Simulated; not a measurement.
# C4O8Si, PBE: a self-consistent calculation at fixed positions

Program: an electronic-structure code (development build), plane waves with its own PAW datasets. The cell is a crystal's, with a point defect. It was generated, and needn't be a real material.

## Input

Lengths are in Å, energies in eV and positions fractional. Keys for the starting density, mixing and convergence are left out.

```yaml
crystal:
  lattice:
    - [5.943037, -0.08483, -0.053637]
    - [-0.08483, 6.182098, -0.003862]
    - [-0.053637, -0.003862, 5.958677]
  atoms:
    - { symbol: C, position: [0.001198, 0.00132, 0.001105] }
    - { symbol: C, position: [0.499, 0.996893, 0.498678] }
    - { symbol: C, position: [0.50255, 0.50435, 0.001047] }
    - { symbol: C, position: [0.00217, 0.498438, 0.496927] }
    - { symbol: O, position: [0.114297, 0.115419, 0.118812] }
    - { symbol: O, position: [0.382868, 0.88451, 0.611522] }
    - { symbol: O, position: [0.611931, 0.385221, 0.885162] }
    - { symbol: O, position: [0.886359, 0.613228, 0.387784] }
    - { symbol: O, position: [0.89055, 0.885323, 0.886335] }
    - { symbol: O, position: [0.613335, 0.114737, 0.389145] }
    - { symbol: O, position: [0.385717, 0.612274, 0.112827] }
    - { symbol: O, position: [0.111611, 0.38758, 0.614455] }
    - { symbol: Si, position: [0.425611, 0.516583, 0.453328] }
kpoints:
  mp_grid: { grid: [3, 3, 3], shift: [0.5, 0.0, 0.5] }
magnetization:
  spin_polarized: false
scf:
  occupations: { method: fermi_dirac }
  lower_state_search: "off"
hamiltonian:
  pseudopotentials: { kind: paw }
  xc: pbe
total_charge: 1
basis:
  ecutwfc: 420
```

## Result

- Free energy: -6171.8703 eV per cell, -474.7593 eV per atom (its zero depends on the PAW datasets)
- Energy extrapolated to zero smearing: -6171.8069 eV per cell
- Valence electrons: 67
- k-points at the start of the run: 14
- Spin: not polarised

Electrons near each atom are the smooth valence density's integral over a sphere (radii in Å: C 1.06, O 0.95, Si 1.40). The spheres may overlap, only waves up to 11 Å⁻¹ are summed, and the values aren't ionic charges.

| Atom | Electrons |
|---|---|
| C 1 | 5.85 |
| C 2 | 5.75 |
| C 3 | 5.58 |
| C 4 | 5.79 |
| O 5 | 5.95 |
| O 6 | 5.94 |
| O 7 | 5.84 |
| O 8 | 5.91 |
| O 9 | 5.96 |
| O 10 | 5.92 |
| O 11 | 5.96 |
| O 12 | 5.97 |
| Si 13 | 2.70 |

Long-wave Fourier components of the smooth valence density, as its integral over the cell times exp(-iG·r), in electrons:

| h k l | d, Å | Re | Im |
|---|---|---|---|
| 0 1 0 | 6.180 | -2.71 | 0.31 |
| 0 0 1 | 5.958 | -2.72 | -0.89 |
| 1 0 0 | 5.941 | -1.98 | -1.41 |
| 1 -1 0 | 4.344 | 1.53 | 0.83 |
| 0 1 -1 | 4.293 | 1.90 | -0.65 |
| 0 1 1 | 4.286 | 1.64 | 0.23 |
| 1 0 -1 | 4.245 | 1.98 | 0.37 |
| 1 1 0 | 4.224 | 1.94 | 0.55 |
| 1 0 1 | 4.169 | 1.17 | 1.18 |
| 1 -1 -1 | 3.530 | 24.5 | -0.27 |
| 1 -1 1 | 3.490 | 25.1 | -1.09 |
| 1 1 -1 | 3.469 | 24.2 | -0.20 |
| 1 1 1 | 3.423 | 23.9 | -0.51 |
| 0 2 0 | 3.090 | 14.2 | -0.25 |

This state isn't known to be the ground state.
